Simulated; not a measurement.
# Ba2CaMoO6, r2SCAN +U: a self-consistent calculation at fixed positions

Program: an electronic-structure code (development build), plane waves with its own PAW datasets. The cell is disordered. It was generated, and needn't be a real material.

## Input

Lengths are in Å, energies in eV and positions fractional. Keys for the starting density, mixing and convergence are left out.

```yaml
crystal:
  lattice:
    - [5.251746, 0.419794, -0.019094]
    - [-1.840111, 5.814856, -0.416713]
    - [0.168544, -0.861278, 5.346632]
  atoms:
    - { symbol: Ba, position: [0.394204, 0.531234, 0.13212] }
    - { symbol: Ba, position: [0.980385, 0.964274, 0.251047] }
    - { symbol: Ca, position: [0.180939, 0.742941, 0.690908] }
    - { symbol: Mo, position: [0.645789, 0.435498, 0.6084] }
    - { symbol: O, position: [0.511553, 0.086034, 0.699731] }
    - { symbol: O, position: [0.985979, 0.403524, 0.37664] }
    - { symbol: O, position: [0.688621, 0.247372, 0.187136] }
    - { symbol: O, position: [0.88401, 0.49135, 0.118445] }
    - { symbol: O, position: [0.798459, 0.248389, 0.870176] }
    - { symbol: O, position: [0.485865, 0.983378, 0.187042] }
kpoints:
  mp_grid: { grid: [4, 3, 4], shift: [0.0, 0.0, 0.5] }
magnetization:
  spin_polarized: false
scf:
  occupations: { method: fermi_dirac }
  lower_state_search: "off"
hamiltonian:
  pseudopotentials: { kind: paw }
  xc: r2scan
  hubbard:
    projectors: all-electron-ortho-atomic
    sites: [{ species: Mo, l: d, u_eff: 3.67 }]
basis:
  ecutwfc: 500
```

## Result

- Free energy: -22111.1729 eV per cell, -2211.1173 eV per atom (its zero depends on the PAW datasets)
- Energy extrapolated to zero smearing: -22111.1136 eV per cell
- Valence electrons: 80
- k-points at the start of the run: 24
- Spin: not polarised

Electrons near each atom are the smooth valence density's integral over a sphere (radii in Å: Ba 1.40, Ca 1.40, Mo 1.40, O 0.95). The spheres may overlap, only waves up to 11 Å⁻¹ are summed, and the values aren't ionic charges.

| Atom | Electrons |
|---|---|
| Ba 1 | 7.51 |
| Ba 2 | 7.41 |
| Ca 3 | 8.53 |
| Mo 4 | 12.44 |
| O 5 | 5.50 |
| O 6 | 5.64 |
| O 7 | 5.54 |
| O 8 | 5.60 |
| O 9 | 5.46 |
| O 10 | 5.55 |

Eigenvalues of the Hubbard occupation matrices (for one spin):

- Mo 4 4d: 0.17 0.22 0.30 0.90 0.94

Long-wave Fourier components of the smooth valence density, as its integral over the cell times exp(-iG·r), in electrons:

| h k l | d, Å | Re | Im |
|---|---|---|---|
| 0 1 0 | 5.798 | -10.7 | -10.3 |
| 0 0 1 | 5.272 | -0.88 | -5.63 |
| 1 0 0 | 5.131 | -4.28 | 12.7 |
| 0 1 -1 | 4.443 | 5.93 | 0.69 |
| 1 -1 0 | 4.364 | -23.1 | -11.9 |
| 1 0 -1 | 3.749 | -1.90 | 7.49 |
| 1 -1 1 | 3.622 | 6.28 | 2.86 |
| 1 0 1 | 3.609 | 1.71 | -4.81 |
| 0 1 1 | 3.518 | 1.31 | -2.26 |
| 1 1 0 | 3.472 | 13.8 | -2.20 |
| 1 -1 -1 | 3.151 | -10.5 | 9.06 |
| 1 1 -1 | 3.146 | 1.30 | -6.21 |
| 0 2 0 | 2.899 | 9.35 | 6.28 |
| 0 2 -1 | 2.830 | -6.66 | 5.89 |

This state isn't known to be the ground state.
